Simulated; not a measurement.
# Re2Al2B2, a composed functional: a self-consistent calculation at fixed positions

Program: an electronic-structure code (development build), plane waves with its own PAW datasets. The cell is a known structure type with other elements put in, then strained and with its atoms displaced. It was generated, and needn't be a real material.

## Input

Lengths are in Å, energies in eV and positions fractional. Keys for the starting density, mixing and convergence are left out.

```yaml
crystal:
  lattice:
    - [3.222392, -0.001306, 0.0316]
    - [1.614038, -6.960459, 0.046308]
    - [-0.030563, 0.013559, -3.07876]
  atoms:
    - { symbol: Re, position: [0.424825, 0.172993, 0.771009] }
    - { symbol: Re, position: [0.564585, 0.852937, 0.244452] }
    - { symbol: Al, position: [0.232309, 0.589335, 0.75524] }
    - { symbol: Al, position: [0.811293, 0.386433, 0.224976] }
    - { symbol: B, position: [0.97041, 0.078886, 0.218109] }
    - { symbol: B, position: [0.011109, 0.898479, 0.736937] }
kpoints:
  mp_grid: { grid: [6, 3, 6], shift: [0.5, 0.0, 0.0] }
magnetization:
  spin_polarized: false
scf:
  occupations: { method: fermi_dirac, width: 0.0266 }
  lower_state_search: "off"
hamiltonian:
  pseudopotentials: { kind: paw }
  xc: { exchange: { pbe: 0.29, rpw86: 0.71 }, correlation: pbe }
basis:
  ecutwfc: 420
```

## Result

- Free energy: -23246.9152 eV per cell, -3874.4859 eV per atom (its zero depends on the PAW datasets)
- Energy extrapolated to zero smearing: -23246.9107 eV per cell
- Valence electrons: 42
- k-points at the start of the run: 54
- Spin: not polarised

Electrons near each atom are the smooth valence density's integral over a sphere (radii in Å: Re 1.40, Al 1.40, B 1.15). The spheres may overlap, only waves up to 11 Å⁻¹ are summed, and the values aren't ionic charges.

| Atom | Electrons |
|---|---|
| Re 1 | 14.05 |
| Re 2 | 14.12 |
| Al 3 | 2.46 |
| Al 4 | 2.69 |
| B 5 | 3.41 |
| B 6 | 3.34 |

Long-wave Fourier components of the smooth valence density, as its integral over the cell times exp(-iG·r), in electrons:

| h k l | d, Å | Re | Im |
|---|---|---|---|
| 0 1 0 | 6.960 | 14.9 | -1.14 |
| 0 2 0 | 3.480 | -6.08 | 1.64 |
| 1 1 0 | 3.139 | -11.4 | 1.03 |
| 1 0 0 | 3.139 | -12.4 | -0.37 |
| 0 0 1 | 3.078 | 1.77 | -0.06 |
| 0 1 -1 | 2.824 | -10.4 | 0.28 |
| 0 1 1 | 2.806 | 11.7 | -2.17 |
| 1 2 0 | 2.647 | 0.69 | 0.23 |
| 1 -1 0 | 2.646 | -0.45 | -0.14 |
| 0 3 0 | 2.320 | -11.5 | 2.78 |
| 0 2 -1 | 2.316 | -9.38 | 1.26 |
| 0 2 1 | 2.296 | 8.37 | -2.56 |
| 1 1 -1 | 2.222 | 5.79 | 0.01 |
| 1 0 -1 | 2.217 | -5.44 | -0.43 |

This state isn't known to be the ground state.
